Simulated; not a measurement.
# C2Se2O4Hg2, r2SCAN: a self-consistent calculation at fixed positions

Program: an electronic-structure code (development build), plane waves with its own PAW datasets. The cell is a known structure type with other elements put in, at an estimated volume, with no exact symmetry. It was generated, and needn't be a real material.

## Input

Lengths are in Å, energies in eV and positions fractional. Keys for the starting density, mixing and convergence are left out.

```yaml
crystal:
  lattice:
    - [2.90904293, 2.83033101, -0.07221077]
    - [2.86830084, -2.78910507, 0.0895787]
    - [0.80800282, 0.26448515, -8.89632172]
  atoms:
    - { symbol: C, position: [0.647166, 0.374485, 0.504089] }
    - { symbol: C, position: [0.341168, 0.613259, 0.493304] }
    - { symbol: Se, position: [0.282735, 0.276373, 0.865759] }
    - { symbol: Se, position: [0.698513, 0.709604, 0.119844] }
    - { symbol: O, position: [0.786841, 0.364994, 0.619251] }
    - { symbol: O, position: [0.69557, 0.243409, 0.387808] }
    - { symbol: O, position: [0.249129, 0.658443, 0.380349] }
    - { symbol: O, position: [0.341373, 0.764946, 0.62597] }
    - { symbol: Hg, position: [0.760287, 0.75384, 0.768225] }
    - { symbol: Hg, position: [0.222519, 0.270466, 0.215595] }
kpoints:
  mp_grid: { grid: [5, 5, 2], shift: [0.0, 0.0, 0.0] }
magnetization:
  spin_polarized: false
scf:
  occupations: { method: fermi_dirac, width: 0.0141 }
  lower_state_search: "off"
hamiltonian:
  pseudopotentials: { kind: paw }
  xc: r2scan
basis:
  ecutwfc: 500
```

## Result

- Free energy: -41380.1884 eV per cell, -4138.0188 eV per atom (its zero depends on the PAW datasets)
- Energy extrapolated to zero smearing: -41380.1869 eV per cell
- Valence electrons: 104
- k-points at the start of the run: 26
- Spin: not polarised

Electrons near each atom are the smooth valence density's integral over a sphere (radii in Å: C 1.06, Se 1.40, O 0.95, Hg 1.40). The spheres may overlap, only waves up to 11 Å⁻¹ are summed, and the values aren't ionic charges.

| Atom | Electrons |
|---|---|
| C 1 | 6.18 |
| C 2 | 5.96 |
| Se 3 | 14.73 |
| Se 4 | 14.78 |
| O 5 | 6.10 |
| O 6 | 6.13 |
| O 7 | 6.23 |
| O 8 | 5.89 |
| Hg 9 | 18.56 |
| Hg 10 | 18.47 |

Long-wave Fourier components of the smooth valence density, as its integral over the cell times exp(-iG·r), in electrons:

| h k l | d, Å | Re | Im |
|---|---|---|---|
| 0 0 1 | 8.888 | 3.06 | 1.59 |
| 0 0 2 | 4.444 | -23.1 | -3.12 |
| 1 0 0 | 4.036 | -9.48 | 0.10 |
| 0 1 0 | 4.000 | -16.1 | 0.13 |
| 1 0 1 | 3.826 | -11.0 | -2.10 |
| 0 1 1 | 3.674 | -8.79 | 1.97 |
| 0 1 -1 | 3.621 | 15.9 | -3.17 |
| 1 0 -1 | 3.541 | 13.1 | -0.56 |
| 1 0 2 | 3.153 | 8.61 | 2.02 |
| 0 1 2 | 3.002 | 12.3 | 2.01 |
| 0 0 3 | 2.962 | -20.4 | -4.67 |
| 0 1 -2 | 2.945 | -16.6 | -1.80 |
| 1 1 0 | 2.877 | -25.1 | -3.30 |
| 1 0 -2 | 2.846 | -18.4 | 1.09 |

This state isn't known to be the ground state.
